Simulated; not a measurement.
# Cu2S2FeO2, revPBE +U: a self-consistent calculation at fixed positions

Program: an electronic-structure code (development build), plane waves with its own PAW datasets. The cell is a crystal's, with a point defect. It was generated, and needn't be a real material.

## Input

Lengths are in Å, energies in eV and positions fractional. Keys for the starting density, mixing and convergence are left out.

```yaml
crystal:
  lattice:
    - [3.946352, 0.000872, 0.002595]
    - [0.000872, 3.960258, -0.003598]
    - [0.005871, -0.008139, 8.929514]
  atoms:
    - { symbol: Cu, position: [0.744164, 0.299928, 0.473742] }
    - { symbol: Cu, position: [0.284394, 0.732414, 0.517727] }
    - { symbol: S, position: [0.245658, 0.202987, 0.325093] }
    - { symbol: S, position: [0.753795, 0.838752, 0.683946] }
    - { symbol: Fe, position: [0.704351, 0.312006, 0.0033] }
    - { symbol: O, position: [0.248515, 0.260439, 0.910621] }
    - { symbol: O, position: [0.744559, 0.708769, 0.070434] }
kpoints:
  mp_grid: { grid: [5, 5, 2], shift: [0.5, 0.0, 0.0] }
magnetization:
  spin_polarized: false
scf:
  occupations: { method: fermi_dirac }
  lower_state_search: "off"
hamiltonian:
  pseudopotentials: { kind: paw }
  xc: revpbe
  hubbard:
    projectors: all-electron-ortho-atomic
    sites:
      - { species: Cu, l: d, u_eff: 2.79 }
      - { species: Fe, l: d, u_eff: 4.78 }
basis:
  ecutwfc: 420
```

## Result

- Free energy: -20676.9915 eV per cell, -2953.8559 eV per atom (its zero depends on the PAW datasets)
- Energy extrapolated to zero smearing: -20676.8864 eV per cell
- Valence electrons: 78
- k-points at the start of the run: 26
- Spin: not polarised

Electrons near each atom are the smooth valence density's integral over a sphere (radii in Å: Cu 1.40, S 1.32, Fe 1.40, O 0.95). The spheres may overlap, only waves up to 11 Å⁻¹ are summed, and the values aren't ionic charges.

| Atom | Electrons |
|---|---|
| Cu 1 | 18.32 |
| Cu 2 | 18.28 |
| S 3 | 5.11 |
| S 4 | 5.02 |
| Fe 5 | 15.74 |
| O 6 | 5.36 |
| O 7 | 5.52 |

Eigenvalues of the Hubbard occupation matrices (for one spin):

- Cu 1 3d: 0.94 0.95 0.98 0.99 0.99
- Cu 2 3d: 0.94 0.95 0.99 0.99 0.99
- Fe 5 3d: 0.21 0.41 0.56 0.98 0.98

Long-wave Fourier components of the smooth valence density, as its integral over the cell times exp(-iG·r), in electrons:

| h k l | d, Å | Re | Im |
|---|---|---|---|
| 0 0 1 | 8.930 | -15.5 | -0.53 |
| 0 0 2 | 4.465 | 45.5 | 2.16 |
| 0 1 0 | 3.960 | -10.3 | -11.6 |
| 1 0 0 | 3.946 | -7.60 | 12.4 |
| 0 1 -1 | 3.623 | 4.34 | -13.4 |
| 0 1 1 | 3.618 | -6.03 | -9.82 |
| 1 0 1 | 3.611 | 3.45 | 11.7 |
| 1 0 -1 | 3.608 | -2.98 | 12.0 |
| 0 0 3 | 2.977 | -9.85 | -3.15 |
| 0 1 -2 | 2.965 | -30.1 | -7.81 |
| 0 1 2 | 2.960 | 5.70 | -9.22 |
| 1 0 2 | 2.959 | -3.00 | 12.0 |
| 1 0 -2 | 2.955 | -10.7 | 10.4 |
| 1 1 0 | 2.796 | 26.1 | -6.97 |

A later search on this cell and these settings reached a state 1.1 meV per atom lower, so the state above isn't the ground state.
